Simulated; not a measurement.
# Yb8As6, PBE: a self-consistent calculation at fixed positions

Program: an electronic-structure code (development build), plane waves with its own PAW datasets. The cell is strained, with displaced atoms. It was generated, and needn't be a real material.

## Input

Lengths are in Å, energies in eV and positions fractional. Keys for the starting density, mixing and convergence are left out.

```yaml
crystal:
  lattice:
    - [6.33062, 3.725412, 2.554017]
    - [-6.190853, 3.425885, 2.637007]
    - [-0.049746, 0.14469, 7.577493]
  atoms:
    - { symbol: Yb, position: [0.004251, 0.99965, 0.373608] }
    - { symbol: Yb, position: [0.007878, 0.996434, 0.878484] }
    - { symbol: Yb, position: [0.139971, 0.630795, 0.111509] }
    - { symbol: Yb, position: [0.367636, 0.496664, 0.752035] }
    - { symbol: Yb, position: [0.48859, 0.862006, 0.252853] }
    - { symbol: Yb, position: [0.857648, 0.493949, 0.74762] }
    - { symbol: Yb, position: [0.651205, 0.15144, 0.601843] }
    - { symbol: Yb, position: [0.507127, 0.372401, 0.236835] }
    - { symbol: As, position: [0.754948, 0.636764, 0.358408] }
    - { symbol: As, position: [0.355744, 0.113706, 0.007225] }
    - { symbol: As, position: [0.874989, 0.238232, 0.129598] }
    - { symbol: As, position: [0.238717, 0.880369, 0.624459] }
    - { symbol: As, position: [0.631562, 0.749096, 0.866699] }
    - { symbol: As, position: [0.120837, 0.371598, 0.497928] }
kpoints:
  mp_grid: { grid: [3, 3, 3], shift: [0.0, 0.5, 0.5] }
magnetization:
  spin_polarized: false
scf:
  occupations: { method: fermi_dirac }
  lower_state_search: "off"
hamiltonian:
  pseudopotentials: { kind: paw }
  xc: pbe
basis:
  ecutwfc: 420
```

## Result

- Free energy: -139514.2399 eV per cell, -9965.3028 eV per atom (its zero depends on the PAW datasets)
- Energy extrapolated to zero smearing: -139513.8058 eV per cell
- Valence electrons: 282
- k-points at the start of the run: 14
- Spin: not polarised

Electrons near each atom are the smooth valence density's integral over a sphere (radii in Å: Yb 1.40, As 1.40). The spheres may overlap, only waves up to 11 Å⁻¹ are summed, and the values aren't ionic charges.

| Atom | Electrons |
|---|---|
| Yb 1 | 22.11 |
| Yb 2 | 22.09 |
| Yb 3 | 22.06 |
| Yb 4 | 22.07 |
| Yb 5 | 22.05 |
| Yb 6 | 22.06 |
| Yb 7 | 22.04 |
| Yb 8 | 22.08 |
| As 9 | 14.21 |
| As 10 | 14.25 |
| As 11 | 14.21 |
| As 12 | 14.20 |
| As 13 | 14.22 |
| As 14 | 14.22 |

Long-wave Fourier components of the smooth valence density, as the integral over the cell of the density times exp(-iG·r), in electrons:

| h k l | d, Å | Re | Im |
|---|---|---|---|
| 1 0 0 | 6.271 | 3.52 | -0.84 |
| 1 0 1 | 6.260 | -2.76 | -2.59 |
| 1 -1 0 | 6.255 | 3.17 | -2.68 |
| 0 1 1 | 6.245 | 0.18 | -0.32 |
| 0 0 1 | 6.044 | 1.19 | -2.98 |
| 0 1 0 | 6.014 | -0.33 | -0.65 |
| 1 -1 -1 | 4.435 | 2.11 | -3.42 |
| 1 1 1 | 4.415 | -0.56 | 1.02 |
| 1 -1 1 | 4.263 | 5.63 | 0.56 |
| 2 -1 0 | 3.668 | 17.2 | -5.84 |
| 2 0 1 | 3.663 | -1.87 | -20.4 |
| 2 -1 1 | 3.615 | 10.6 | 15.7 |
| 1 1 2 | 3.610 | 15.1 | 4.41 |
| 1 -2 -1 | 3.607 | -5.95 | 18.4 |

This state isn't known to be the ground state.
